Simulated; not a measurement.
# IrMn3N, PBE: a self-consistent calculation at fixed positions

Program: an electronic-structure code (development build), plane waves with its own PAW datasets. The cell is a known structure type with other elements put in, then strained and with its atoms displaced. It was generated, and needn't be a real material.

## Input

Lengths are in Å, energies in eV and positions fractional. Keys for the starting density, mixing and convergence are left out.

```yaml
crystal:
  lattice:
    - [4.044048, 0.064575, 0.078452]
    - [0.064575, 3.988653, -0.004284]
    - [0.078452, -0.004284, 3.797076]
  atoms:
    - { symbol: Ir, position: [0.987915, 0.998431, 0.005259] }
    - { symbol: Mn, position: [0.991591, 0.486388, 0.516318] }
    - { symbol: Mn, position: [0.489693, 0.003811, 0.507198] }
    - { symbol: Mn, position: [0.487702, 0.504691, 0.992067] }
    - { symbol: "N", position: [0.491394, 0.487021, 0.506551] }
kpoints:
  mp_grid: { grid: [5, 5, 5], shift: [0.5, 0.5, 0.0] }
magnetization:
  spin_polarized: false
scf:
  occupations: { method: fermi_dirac }
  lower_state_search: "off"
hamiltonian:
  pseudopotentials: { kind: paw }
  xc: pbe
basis:
  ecutwfc: 420
```

## Result

- Free energy: -24015.6088 eV per cell, -4803.1218 eV per atom (its zero depends on the PAW datasets)
- Energy extrapolated to zero smearing: -24015.4664 eV per cell
- Valence electrons: 67
- k-points at the start of the run: 63
- Spin: not polarised

Electrons near each atom are the smooth valence density's integral over a sphere (radii in Å: Ir 1.40, Mn 1.40, N 1.02). The spheres may overlap, only waves up to 11 Å⁻¹ are summed, and the values aren't ionic charges.

| Atom | Electrons |
|---|---|
| Ir 1 | 15.81 |
| Mn 2 | 14.79 |
| Mn 3 | 14.86 |
| Mn 4 | 15.12 |
| N 5 | 5.12 |

Long-wave Fourier components of the smooth valence density, as its integral over the cell times exp(-iG·r), in electrons:

| h k l | d, Å | Re | Im |
|---|---|---|---|
| 1 0 0 | 4.040 | -3.47 | -0.34 |
| 0 1 0 | 3.987 | -3.43 | -1.17 |
| 0 0 1 | 3.795 | -3.45 | 2.10 |
| 1 1 0 | 2.885 | 2.60 | -0.08 |
| 1 0 1 | 2.823 | 2.51 | -0.14 |
| 1 -1 0 | 2.793 | 2.34 | 1.02 |
| 0 1 -1 | 2.753 | 2.10 | 3.20 |
| 0 1 1 | 2.744 | 2.27 | 0.23 |
| 1 0 -1 | 2.712 | 2.18 | 0.56 |
| 1 1 1 | 2.326 | 30.4 | 1.24 |
| 1 -1 1 | 2.282 | 29.6 | 0.97 |
| 1 1 -1 | 2.268 | 29.4 | 3.07 |
| 1 -1 -1 | 2.218 | 28.8 | 2.77 |
| 2 0 0 | 2.020 | 30.2 | 4.02 |

This state isn't known to be the ground state.
